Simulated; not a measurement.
# Ru4Se8, r2SCAN: a self-consistent calculation at fixed positions

Program: an electronic-structure code (development build), plane waves with its own PAW datasets. The cell is a known structure type with other elements put in, at an estimated volume. It was generated, and needn't be a real material.

## Input

Lengths are in Å, energies in eV and positions fractional. Keys for the starting density, mixing and convergence are left out.

```yaml
crystal:
  lattice:
    - [6.931182, 0.0, 0.0]
    - [0.0, 6.931182, 0.0]
    - [0.0, 0.0, 6.931182]
  atoms:
    - { symbol: Ru, position: [0.0, 0.0, 0.0] }
    - { symbol: Ru, position: [0.5, 0.0, 0.5] }
    - { symbol: Ru, position: [0.5, 0.5, 0.0] }
    - { symbol: Ru, position: [0.0, 0.5, 0.5] }
    - { symbol: Se, position: [0.625, 0.625, 0.625] }
    - { symbol: Se, position: [0.875, 0.375, 0.125] }
    - { symbol: Se, position: [0.125, 0.875, 0.375] }
    - { symbol: Se, position: [0.375, 0.125, 0.875] }
    - { symbol: Se, position: [0.375, 0.375, 0.375] }
    - { symbol: Se, position: [0.125, 0.625, 0.875] }
    - { symbol: Se, position: [0.875, 0.125, 0.625] }
    - { symbol: Se, position: [0.625, 0.875, 0.125] }
kpoints:
  mp_grid: { grid: [3, 3, 3], shift: [0.5, 0.5, 0.5] }
magnetization:
  spin_polarized: false
scf:
  occupations: { method: fermi_dirac }
  lower_state_search: "off"
hamiltonian:
  pseudopotentials: { kind: paw }
  xc: r2scan
basis:
  ecutwfc: 500
```

## Result

- Free energy: -67381.0876 eV per cell, -5615.0906 eV per atom (its zero depends on the PAW datasets)
- Energy extrapolated to zero smearing: -67381.0308 eV per cell
- Valence electrons: 192
- k-points at the start of the run: 4
- Spin: not polarised

Electrons near each atom are the smooth valence density's integral over a sphere (radii in Å: Ru 1.40, Se 1.40). The spheres may overlap, only waves up to 11 Å⁻¹ are summed, and the values aren't ionic charges.

| Atom | Electrons |
|---|---|
| Ru 1 | 14.46 |
| Ru 2 | 14.46 |
| Ru 3 | 14.46 |
| Ru 4 | 14.46 |
| Se 5 | 14.67 |
| Se 6 | 14.67 |
| Se 7 | 14.67 |
| Se 8 | 14.67 |
| Se 9 | 14.67 |
| Se 10 | 14.67 |
| Se 11 | 14.67 |
| Se 12 | 14.67 |

Long-wave Fourier components of the smooth valence density, as its integral over the cell times exp(-iG·r), in electrons:

| h k l | d, Å | Re | Im |
|---|---|---|---|
| 1 1 1 | 4.002 | 11.5 | 0.00 |
| 1 1 -1 | 4.002 | 11.5 | 0.00 |
| 1 -1 1 | 4.002 | 11.5 | 0.00 |
| 1 -1 -1 | 4.002 | 11.5 | 0.00 |
| 0 0 2 | 3.466 | 43.0 | 0.00 |
| 0 2 0 | 3.466 | 43.0 | 0.00 |
| 2 0 0 | 3.466 | 43.0 | 0.00 |
| 0 2 1 | 3.100 | 62.2 | 0.00 |
| 0 2 -1 | 3.100 | -62.2 | 0.00 |
| 1 0 2 | 3.100 | 62.2 | 0.00 |
| 1 0 -2 | 3.100 | -62.2 | 0.00 |
| 2 1 0 | 3.100 | 62.2 | 0.00 |
| 2 -1 0 | 3.100 | -62.2 | 0.00 |
| 1 1 2 | 2.830 | -41.5 | 0.00 |

This state isn't known to be the ground state.
